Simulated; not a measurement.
# Rh, a composed functional: a self-consistent calculation at fixed positions

Program: an electronic-structure code (development build), plane waves with its own PAW datasets. The cell is a known structure type with other elements put in, at an estimated volume. It was generated, and needn't be a real material.

## Input

Lengths are in Å, energies in eV and positions fractional. Keys for the starting density, mixing and convergence are left out.

```yaml
crystal:
  lattice:
    - [-1.504287, 1.504287, 1.504287]
    - [1.504287, -1.504287, 1.504287]
    - [1.504287, 1.504287, -1.504287]
  atoms:
    - { symbol: Rh, position: [0.0, 0.0, 0.0] }
kpoints:
  mp_grid: { grid: [5, 5, 5], shift: [0, 0, 0] }
magnetization:
  spin_polarized: false
scf:
  occupations: { method: fermi_dirac }
hamiltonian:
  pseudopotentials: { kind: paw }
  xc:
    exchange: pbe
    correlation: pbe
    exx: [{ coeff: 0.308, omega: 1.186 }, { coeff: 0.096 }]
basis:
  ecutwfc: 420
```

## Result

The hybrid ran on the mesh above. Its free energy and density were then corrected to a 8×8×8 mesh, by adding the change that a PBE run showed between the two meshes.

- Free energy: -6404.8772 eV per cell, -6404.8772 eV per atom (its zero depends on the PAW datasets)
- Valence electrons: 17
- k-points at the start of the run: 10
- Spin: not polarised

Electrons near each atom are the smooth valence density's integral over a sphere (radii in Å: Rh 1.40). The spheres may overlap, only waves up to 11 Å⁻¹ are summed, and the values aren't ionic charges.

| Atom | Electrons |
|---|---|
| Rh 1 | 16.50 |

Long-wave Fourier components of the smooth valence density, as its integral over the cell times exp(-iG·r), in electrons:

| h k l | d, Å | Re | Im |
|---|---|---|---|
| 0 0 1 | 2.127 | 7.29 | 0.00 |
| 0 1 0 | 2.127 | 7.29 | 0.00 |
| 0 1 -1 | 2.127 | 7.29 | 0.00 |
| 1 0 0 | 2.127 | 7.29 | 0.00 |
| 1 0 -1 | 2.127 | 7.29 | 0.00 |
| 1 -1 0 | 2.127 | 7.29 | 0.00 |
| 1 1 -1 | 1.504 | 3.85 | 0.00 |
| 1 -1 1 | 1.504 | 3.85 | 0.00 |
| 1 -1 -1 | 1.504 | 3.85 | 0.00 |
| 0 1 1 | 1.228 | 2.03 | 0.00 |
| 0 1 -2 | 1.228 | 2.03 | 0.00 |
| 0 2 -1 | 1.228 | 2.03 | 0.00 |
| 1 0 1 | 1.228 | 2.03 | 0.00 |
| 1 1 0 | 1.228 | 2.03 | 0.00 |

This state isn't known to be the ground state.
